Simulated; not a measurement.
# Y2Sc4Au2, r2SCAN with spin-orbit coupling: a self-consistent calculation at fixed positions

Program: an electronic-structure code (development build), plane waves with its own PAW datasets. The cell is a known structure type with other elements put in, at an estimated volume. It was generated, and needn't be a real material.

## Input

Lengths are in Å, energies in eV and positions fractional. Keys for the starting density, mixing and convergence are left out.

```yaml
crystal:
  lattice:
    - [3.932861, 0.0, 0.0]
    - [0.0, 3.932861, 0.0]
    - [0.0, 0.0, 9.99501]
  atoms:
    - { symbol: "Y", position: [0.25, 0.25, 0.23757] }
    - { symbol: "Y", position: [0.75, 0.75, 0.76243] }
    - { symbol: Sc, position: [0.75, 0.25, 0.0] }
    - { symbol: Sc, position: [0.25, 0.75, 0.0] }
    - { symbol: Sc, position: [0.75, 0.75, 0.33914] }
    - { symbol: Sc, position: [0.25, 0.25, 0.66086] }
    - { symbol: Au, position: [0.75, 0.25, 0.5] }
    - { symbol: Au, position: [0.25, 0.75, 0.5] }
kpoints:
  mp_grid: { grid: [5, 5, 2], shift: [0.0, 0.0, 0.5] }
magnetization:
  noncollinear: true
  spin_orbit: true
scf:
  occupations: { method: fermi_dirac }
hamiltonian:
  pseudopotentials: { kind: paw_fr }
  xc: r2scan
basis:
  ecutwfc: 500
```

## Result

- Free energy: -42544.7655 eV per cell, -5318.0957 eV per atom (its zero depends on the PAW datasets)
- Energy extrapolated to zero smearing: -42544.6652 eV per cell
- Valence electrons: 104
- k-points at the start of the run: 6
- Spin: spinor wavefunctions, with every site's spin moment under 0.01 μB

Electrons near each atom are the smooth valence density's integral over a sphere (radii in Å: Y 1.40, Sc 1.40, Au 1.40). The spheres may overlap, only waves up to 11 Å⁻¹ are summed, and the values aren't ionic charges.

| Atom | Electrons |
|---|---|
| Y 1 | 9.12 |
| Y 2 | 9.12 |
| Sc 3 | 9.75 |
| Sc 4 | 9.75 |
| Sc 5 | 10.09 |
| Sc 6 | 10.09 |
| Au 7 | 18.36 |
| Au 8 | 18.36 |

Long-wave Fourier components of the smooth valence density, as its integral over the cell times exp(-iG·r), in electrons:

| h k l | d, Å | Re | Im |
|---|---|---|---|
| 0 0 1 | 9.995 | -24.9 | 0.00 |
| 0 0 2 | 4.997 | 25.5 | 0.00 |
| 0 1 1 | 3.660 | -0.35 | 0.00 |
| 0 1 -1 | 3.660 | 0.35 | 0.00 |
| 1 0 1 | 3.660 | -0.35 | 0.00 |
| 1 0 -1 | 3.660 | 0.35 | 0.00 |
| 0 0 3 | 3.332 | -0.76 | 0.00 |
| 0 1 2 | 3.091 | -13.4 | 0.00 |
| 0 1 -2 | 3.091 | 13.4 | 0.00 |
| 1 0 2 | 3.091 | -13.4 | 0.00 |
| 1 0 -2 | 3.091 | 13.4 | 0.00 |
| 1 1 0 | 2.781 | 12.2 | 0.00 |
| 1 -1 0 | 2.781 | -12.2 | 0.00 |
| 1 1 1 | 2.679 | -4.41 | 0.00 |

This state isn't known to be the ground state.
